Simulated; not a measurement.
# K2F6RhNa, PBE: a self-consistent calculation at fixed positions

Program: an electronic-structure code (development build), plane waves with its own PAW datasets. The cell is strained, with displaced atoms. It was generated, and needn't be a real material.

## Input

Lengths are in Å, energies in eV and positions fractional. Keys for the starting density, mixing and convergence are left out.

```yaml
crystal:
  lattice:
    - [0.185067, 4.206968, 4.296516]
    - [4.341961, 0.112298, 4.369285]
    - [4.336321, 4.274097, 0.117938]
  atoms:
    - { symbol: K, position: [0.253634, 0.251239, 0.247859] }
    - { symbol: K, position: [0.744934, 0.746333, 0.751008] }
    - { symbol: F, position: [0.760902, 0.232956, 0.2361] }
    - { symbol: F, position: [0.235098, 0.76237, 0.237896] }
    - { symbol: F, position: [0.240269, 0.757604, 0.760218] }
    - { symbol: F, position: [0.773178, 0.228666, 0.757414] }
    - { symbol: F, position: [0.232931, 0.24369, 0.761119] }
    - { symbol: F, position: [0.751758, 0.763229, 0.2424] }
    - { symbol: Rh, position: [0.995686, 0.004556, 0.992435] }
    - { symbol: Na, position: [0.495086, 0.498974, 0.502801] }
kpoints:
  mp_grid: { grid: [4, 4, 4], shift: [0.0, 0.5, 0.5] }
magnetization:
  spin_polarized: false
scf:
  occupations: { method: cold, width: 0.0265 }
  lower_state_search: "off"
hamiltonian:
  pseudopotentials: { kind: paw }
  xc: pbe
basis:
  ecutwfc: 420
```

## Result

- Free energy: -15822.0817 eV per cell, -1582.2082 eV per atom (its zero depends on the PAW datasets)
- Energy extrapolated to zero smearing: -15822.0817 eV per cell
- Valence electrons: 86
- k-points at the start of the run: 32
- Spin: not polarised

Electrons near each atom are the smooth valence density's integral over a sphere (radii in Å: K 1.40, F 0.96, Rh 1.40, Na 1.40). The spheres may overlap, only waves up to 11 Å⁻¹ are summed, and the values aren't ionic charges.

| Atom | Electrons |
|---|---|
| K 1 | 7.80 |
| K 2 | 7.80 |
| F 3 | 6.69 |
| F 4 | 6.70 |
| F 5 | 6.69 |
| F 6 | 6.73 |
| F 7 | 6.69 |
| F 8 | 6.68 |
| Rh 9 | 16.49 |
| Na 10 | 8.54 |

Long-wave Fourier components of the smooth valence density, as its integral over the cell times exp(-iG·r), in electrons:

| h k l | d, Å | Re | Im |
|---|---|---|---|
| 1 1 1 | 5.049 | 9.54 | 0.55 |
| 0 1 0 | 4.872 | 8.99 | -0.35 |
| 0 0 1 | 4.868 | 8.69 | 0.77 |
| 1 0 0 | 4.764 | 8.71 | 0.10 |
| 1 1 0 | 4.271 | 20.3 | 0.13 |
| 0 1 1 | 4.241 | 20.3 | -0.37 |
| 1 0 1 | 4.181 | 20.3 | 1.66 |
| 1 2 1 | 3.078 | 16.8 | 0.44 |
| 1 1 2 | 3.042 | 16.7 | 0.37 |
| 2 1 1 | 3.002 | 16.5 | 1.09 |
| 0 1 -1 | 2.974 | 16.3 | -0.43 |
| 1 0 -1 | 2.944 | 16.1 | -0.80 |
| 1 -1 0 | 2.917 | 16.2 | 2.39 |
| 1 2 2 | 2.620 | 1.28 | 0.36 |

This state isn't known to be the ground state.
